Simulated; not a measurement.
# MoO6CoSr2, a composed functional: a self-consistent calculation at fixed positions

Program: an electronic-structure code (development build), plane waves with its own PAW datasets. The cell is strained, with displaced atoms. It was generated, and needn't be a real material. It carries a charge of +1 e.

## Input

Lengths are in Å, energies in eV and positions fractional. Keys for the starting density, mixing and convergence are left out.

```yaml
crystal:
  lattice:
    - [0.05454, 3.949803, 3.89663]
    - [3.972164, 0.052744, 3.898427]
    - [3.994594, 3.974029, 0.030314]
  atoms:
    - { symbol: Mo, position: [0.022106, 0.981371, 0.965921] }
    - { symbol: O, position: [0.762269, 0.255006, 0.250748] }
    - { symbol: O, position: [0.255773, 0.739691, 0.246732] }
    - { symbol: O, position: [0.238099, 0.741485, 0.768033] }
    - { symbol: O, position: [0.799953, 0.257412, 0.710399] }
    - { symbol: O, position: [0.245884, 0.279589, 0.758339] }
    - { symbol: O, position: [0.729373, 0.784493, 0.258023] }
    - { symbol: Co, position: [0.513281, 0.538837, 0.500113] }
    - { symbol: Sr, position: [0.256559, 0.216447, 0.241113] }
    - { symbol: Sr, position: [0.754244, 0.738508, 0.773942] }
kpoints:
  mp_grid: { grid: [2, 2, 2], shift: [0, 0, 0] }
magnetization:
  spin_polarized: false
scf:
  occupations: { method: fermi_dirac }
hamiltonian:
  pseudopotentials: { kind: paw }
  xc: { exchange: pbe, correlation: pbe, exx: { coeff: 0.131 } }
total_charge: 1
basis:
  ecutwfc: 420
```

## Result

The hybrid ran on the mesh above. Its free energy and density were then corrected to a 4×4×4 mesh, by adding the change that a PBE run showed between the two meshes.

- Free energy: -20593.7982 eV per cell, -2059.3798 eV per atom (its zero depends on the PAW datasets)
- Valence electrons: 86
- k-points at the start of the run: 8
- Spin: not polarised

Electrons near each atom are the smooth valence density's integral over a sphere (radii in Å: Mo 1.40, O 0.95, Co 1.39, Sr 1.40). The spheres may overlap, only waves up to 11 Å⁻¹ are summed, and the values aren't ionic charges.

| Atom | Electrons |
|---|---|
| Mo 1 | 13.50 |
| O 2 | 5.58 |
| O 3 | 5.63 |
| O 4 | 5.86 |
| O 5 | 5.71 |
| O 6 | 5.63 |
| O 7 | 5.76 |
| Co 8 | 17.33 |
| Sr 9 | 8.03 |
| Sr 10 | 8.00 |

Long-wave Fourier components of the smooth valence density, as the integral over the cell of the density times exp(-iG·r), in electrons:

| h k l | d, Å | Re | Im |
|---|---|---|---|
| 1 1 1 | 4.584 | -6.18 | 6.28 |
| 0 0 1 | 4.537 | -3.77 | 1.71 |
| 0 1 0 | 4.503 | -3.91 | 4.54 |
| 1 0 0 | 4.501 | -2.74 | -0.43 |
| 0 1 1 | 3.955 | 20.1 | -2.05 |
| 1 0 1 | 3.935 | 21.2 | 0.60 |
| 1 1 0 | 3.882 | 20.1 | -6.22 |
| 1 1 2 | 2.817 | 17.2 | -2.88 |
| 1 2 1 | 2.782 | 16.5 | 0.62 |
| 2 1 1 | 2.773 | 17.8 | -2.07 |
| 1 -1 0 | 2.763 | 17.8 | 2.69 |
| 1 0 -1 | 2.760 | 17.5 | -7.36 |
| 0 1 -1 | 2.754 | 18.1 | 0.95 |
| 1 2 2 | 2.400 | -1.62 | 9.32 |

This state isn't known to be the ground state. Spin polarisation was switched off, and a magnetic state may lie much lower.
